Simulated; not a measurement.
# NbSi2, r2SCAN: a self-consistent calculation at fixed positions

Program: an electronic-structure code (development build), plane waves with its own PAW datasets. The cell is disordered. It was generated, and needn't be a real material.

## Input

Lengths are in Å, energies in eV and positions fractional. Keys for the starting density, mixing and convergence are left out.

```yaml
crystal:
  lattice:
    - [3.174219, -0.74493, 0.502269]
    - [0.29192, 3.732831, -0.048539]
    - [-0.228856, -0.049614, 3.687242]
  atoms:
    - { symbol: Nb, position: [0.082602, 0.395729, 0.86621] }
    - { symbol: Si, position: [0.093656, 0.909404, 0.311207] }
    - { symbol: Si, position: [0.554068, 0.928396, 0.693999] }
kpoints:
  mp_grid: { grid: [6, 5, 5], shift: [0.0, 0.0, 0.0] }
magnetization:
  spin_polarized: false
scf:
  occupations: { method: tetrahedron }
  lower_state_search: "off"
hamiltonian:
  pseudopotentials: { kind: paw }
  xc: r2scan
basis:
  ecutwfc: 500
```

## Result

- Free energy: -5840.1389 eV per cell, -1946.7130 eV per atom (its zero depends on the PAW datasets)
- Valence electrons: 21
- k-points at the start of the run: 76
- Spin: not polarised

Electrons near each atom are the smooth valence density's integral over a sphere (radii in Å: Nb 1.40, Si 1.40). The spheres may overlap, only waves up to 11 Å⁻¹ are summed, and the values aren't ionic charges.

| Atom | Electrons |
|---|---|
| Nb 1 | 11.73 |
| Si 2 | 4.12 |
| Si 3 | 4.32 |

Long-wave Fourier components of the smooth valence density, as its integral over the cell times exp(-iG·r), in electrons:

| h k l | d, Å | Re | Im |
|---|---|---|---|
| 0 1 0 | 3.700 | -3.52 | -3.38 |
| 0 0 1 | 3.677 | 4.24 | 6.21 |
| 1 0 0 | 3.247 | 6.19 | -3.98 |
| 1 -1 0 | 2.645 | -2.46 | 5.23 |
| 0 1 -1 | 2.631 | -6.26 | 0.73 |
| 0 1 1 | 2.587 | -0.78 | -5.80 |
| 1 0 1 | 2.553 | 4.79 | 0.73 |
| 1 0 -1 | 2.330 | 1.31 | -4.09 |
| 1 1 0 | 2.277 | -4.46 | -0.67 |
| 1 -1 1 | 2.241 | -4.71 | 1.19 |
| 1 -1 -1 | 2.064 | 1.86 | 3.69 |
| 1 1 1 | 1.985 | -2.01 | -2.91 |
| 1 1 -1 | 1.891 | -2.51 | 1.97 |
| 0 2 0 | 1.850 | 0.66 | 2.72 |

This state isn't known to be the ground state.
